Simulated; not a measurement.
# S6La6B2C2, r2SCAN: a self-consistent calculation at fixed positions

Program: an electronic-structure code (development build), plane waves with its own PAW datasets. The cell is a known structure type with other elements put in, at an estimated volume, with no exact symmetry. It was generated, and needn't be a real material.

## Input

Lengths are in Å, energies in eV and positions fractional. Keys for the starting density, mixing and convergence are left out.

```yaml
crystal:
  lattice:
    - [7.64252888, 0.06281962, 0.02346183]
    - [0.02972862, 3.94508381, 0.00638253]
    - [-1.94918235, 0.00200845, 10.49498005]
  atoms:
    - { symbol: S, position: [0.653548, 0.683835, 0.616878] }
    - { symbol: S, position: [0.326943, 0.198183, 0.409085] }
    - { symbol: La, position: [0.278255, 0.717795, 0.586662] }
    - { symbol: La, position: [0.698144, 0.212322, 0.398157] }
    - { symbol: S, position: [0.097925, 0.232354, 0.129347] }
    - { symbol: S, position: [0.909979, 0.780865, 0.892794] }
    - { symbol: La, position: [0.597647, 0.294297, 0.781209] }
    - { symbol: La, position: [0.399235, 0.77557, 0.180828] }
    - { symbol: S, position: [0.022926, 0.277427, 0.62585] }
    - { symbol: S, position: [0.947277, 0.811508, 0.368751] }
    - { symbol: La, position: [0.20995, 0.231386, 0.905425] }
    - { symbol: La, position: [0.781367, 0.749003, 0.115835] }
    - { symbol: B, position: [0.538376, 0.246045, 0.026356] }
    - { symbol: B, position: [0.465581, 0.740772, 0.955347] }
    - { symbol: C, position: [0.392927, 0.743467, 0.828371] }
    - { symbol: C, position: [0.597186, 0.272392, 0.182983] }
kpoints:
  mp_grid: { grid: [3, 5, 2], shift: [0.0, 0.5, 0.5] }
magnetization:
  spin_polarized: false
scf:
  occupations: { method: fermi_dirac }
  lower_state_search: "off"
hamiltonian:
  pseudopotentials: { kind: paw }
  xc: r2scan
basis:
  ecutwfc: 500
```

## Result

- Free energy: -43856.8443 eV per cell, -2741.0528 eV per atom (its zero depends on the PAW datasets)
- Energy extrapolated to zero smearing: -43856.7635 eV per cell
- Valence electrons: 116
- k-points at the start of the run: 15
- Spin: not polarised

Electrons near each atom are the smooth valence density's integral over a sphere (radii in Å: S 1.32, La 1.40, B 1.15, C 1.06). The spheres may overlap, only waves up to 11 Å⁻¹ are summed, and the values aren't ionic charges.

| Atom | Electrons |
|---|---|
| S 1 | 5.55 |
| S 2 | 5.40 |
| La 3 | 8.31 |
| La 4 | 8.42 |
| S 5 | 5.40 |
| S 6 | 5.36 |
| La 7 | 8.42 |
| La 8 | 8.39 |
| S 9 | 5.31 |
| S 10 | 5.43 |
| La 11 | 8.35 |
| La 12 | 8.38 |
| B 13 | 2.99 |
| B 14 | 3.56 |
| C 15 | 4.18 |
| C 16 | 4.02 |

Long-wave Fourier components of the smooth valence density, as its integral over the cell times exp(-iG·r), in electrons:

| h k l | d, Å | Re | Im |
|---|---|---|---|
| 0 0 1 | 10.501 | 5.69 | -0.87 |
| 1 0 0 | 7.518 | -12.6 | -0.04 |
| 1 0 -1 | 6.710 | -8.56 | -0.32 |
| 1 0 1 | 5.651 | 4.58 | -1.58 |
| 0 0 2 | 5.250 | 0.21 | -2.58 |
| 1 0 -2 | 4.721 | 7.17 | -6.01 |
| 1 0 2 | 3.982 | 6.14 | -3.11 |
| 0 1 0 | 3.945 | 1.18 | -0.18 |
| 2 0 -1 | 3.760 | -0.57 | -0.40 |
| 2 0 0 | 3.759 | -5.05 | -1.23 |
| 0 1 1 | 3.697 | 1.22 | -4.30 |
| 0 1 -1 | 3.689 | 0.12 | 7.56 |
| 1 1 0 | 3.516 | 1.71 | -1.36 |
| 0 0 3 | 3.500 | -8.99 | -0.22 |

This state isn't known to be the ground state.
